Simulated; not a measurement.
# Cl6K2Hf, PBE: a self-consistent calculation at fixed positions

Program: an electronic-structure code (development build), plane waves with its own PAW datasets. The cell is a known structure type with other elements put in, at an estimated volume. It was generated, and needn't be a real material.

## Input

Lengths are in Å, energies in eV and positions fractional. Keys for the starting density, mixing and convergence are left out.

```yaml
crystal:
  lattice:
    - [0.0, 4.801091, 4.801091]
    - [4.801091, 0.0, 4.801091]
    - [4.801091, 4.801091, 0.0]
  atoms:
    - { symbol: Cl, position: [0.764, 0.236, 0.236] }
    - { symbol: Cl, position: [0.236, 0.764, 0.236] }
    - { symbol: Cl, position: [0.236, 0.764, 0.764] }
    - { symbol: Cl, position: [0.764, 0.236, 0.764] }
    - { symbol: Cl, position: [0.236, 0.236, 0.764] }
    - { symbol: Cl, position: [0.764, 0.764, 0.236] }
    - { symbol: K, position: [0.25, 0.25, 0.25] }
    - { symbol: K, position: [0.75, 0.75, 0.75] }
    - { symbol: Hf, position: [0.0, 0.0, 0.0] }
kpoints:
  mp_grid: { grid: [3, 3, 3], shift: [0.0, 0.0, 0.0] }
magnetization:
  spin_polarized: false
scf:
  occupations: { method: gaussian, width: 0.1244 }
  lower_state_search: "off"
hamiltonian:
  pseudopotentials: { kind: paw }
  xc: pbe
basis:
  ecutwfc: 420
```

## Result

- Free energy: -25289.4646 eV per cell, -2809.9405 eV per atom (its zero depends on the PAW datasets)
- Energy extrapolated to zero smearing: -25289.4646 eV per cell
- Valence electrons: 86
- k-points at the start of the run: 4
- Spin: not polarised

Electrons near each atom are the smooth valence density's integral over a sphere (radii in Å: Cl 1.28, K 1.40, Hf 1.40). The spheres may overlap, only waves up to 11 Å⁻¹ are summed, and the values aren't ionic charges.

| Atom | Electrons |
|---|---|
| Cl 1 | 6.38 |
| Cl 2 | 6.38 |
| Cl 3 | 6.38 |
| Cl 4 | 6.38 |
| Cl 5 | 6.38 |
| Cl 6 | 6.38 |
| K 7 | 7.80 |
| K 8 | 7.80 |
| Hf 9 | 24.80 |

Long-wave Fourier components of the smooth valence density, as its integral over the cell times exp(-iG·r), in electrons:

| h k l | d, Å | Re | Im |
|---|---|---|---|
| 0 0 1 | 5.544 | 25.6 | 0.00 |
| 0 1 0 | 5.544 | 25.6 | 0.00 |
| 1 0 0 | 5.544 | 25.6 | 0.00 |
| 1 1 1 | 5.544 | 25.6 | 0.00 |
| 0 1 1 | 4.801 | 19.0 | 0.00 |
| 1 0 1 | 4.801 | 19.0 | 0.00 |
| 1 1 0 | 4.801 | 19.0 | 0.00 |
| 0 1 -1 | 3.395 | 21.8 | 0.00 |
| 1 0 -1 | 3.395 | 21.8 | 0.00 |
| 1 1 2 | 3.395 | 21.8 | 0.00 |
| 1 2 1 | 3.395 | 21.8 | 0.00 |
| 1 -1 0 | 3.395 | 21.8 | 0.00 |
| 2 1 1 | 3.395 | 21.8 | 0.00 |
| 0 1 2 | 2.895 | 16.4 | 0.00 |

This state isn't known to be the ground state.
